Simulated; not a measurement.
# COH4, r2SCAN: a self-consistent calculation at fixed positions

Program: an electronic-structure code (development build), plane waves with its own PAW datasets. The system is an isolated atom, molecule or cluster in a periodic box.

## Input

Lengths are in Å, energies in eV and positions fractional. Keys for the starting density, mixing and convergence are left out.

```yaml
crystal:
  lattice:
    - [11.634836, 0.0, 0.0]
    - [0.0, 11.509364, 0.0]
    - [0.0, 0.0, 12.242101]
  atoms:
    - { symbol: C, position: [0.508691002, 0.501964991, 0.519005591] }
    - { symbol: O, position: [0.414910114, 0.43748517, 0.468323901] }
    - { symbol: H, position: [0.505981002, 0.580566648, 0.493531465] }
    - { symbol: H, position: [0.585089886, 0.451640829, 0.497282717] }
    - { symbol: H, position: [0.500529075, 0.49658743, 0.605671332] }
    - { symbol: H, position: [0.440161781, 0.419433352, 0.394328668] }
kpoints:
  mp_grid: { grid: [1, 1, 1], shift: [0.0, 0.0, 0.0] }
magnetization:
  spin_polarized: false
scf:
  occupations: { method: gaussian, width: 0.0215 }
  lower_state_search: "off"
hamiltonian:
  pseudopotentials: { kind: paw }
  xc: r2scan
basis:
  ecutwfc: 500
```

## Result

- Free energy: -883.3744 eV per cell, -147.2291 eV per atom (its zero depends on the PAW datasets)
- Energy extrapolated to zero smearing: -883.3744 eV per cell
- Valence electrons: 14
- k-points at the start of the run: 1
- Spin: not polarised

Electrons near each atom are the smooth valence density's integral over a sphere (radii in Å: C 1.06, O 0.95, H 0.66). The spheres may overlap, only waves up to 11 Å⁻¹ are summed, and the values aren't ionic charges.

| Atom | Electrons |
|---|---|
| C 1 | 4.85 |
| O 2 | 5.94 |
| H 3 | 1.08 |
| H 4 | 0.89 |
| H 5 | 0.92 |
| H 6 | 1.04 |

Long-wave Fourier components of the smooth valence density, as its integral over the cell times exp(-iG·r), in electrons:

| h k l | d, Å | Re | Im |
|---|---|---|---|
| 0 0 1 | 12.242 | -13.2 | -0.70 |
| 1 0 0 | 11.635 | -12.5 | -2.75 |
| 0 1 0 | 11.509 | -12.9 | -2.55 |
| 1 0 1 | 8.434 | 10.9 | 3.06 |
| 1 0 -1 | 8.434 | 12.5 | 2.10 |
| 0 1 1 | 8.385 | 11.4 | 2.93 |
| 0 1 -1 | 8.385 | 12.7 | 1.84 |
| 1 1 0 | 8.182 | 10.3 | 4.51 |
| 1 -1 0 | 8.182 | 12.7 | 0.33 |
| 1 1 1 | 6.803 | -8.39 | -4.27 |
| 1 1 -1 | 6.803 | -10.9 | -4.17 |
| 1 -1 1 | 6.803 | -11.8 | -0.98 |
| 1 -1 -1 | 6.803 | -12.1 | 0.32 |
| 0 0 2 | 6.121 | 11.0 | 1.36 |

This state isn't known to be the ground state.
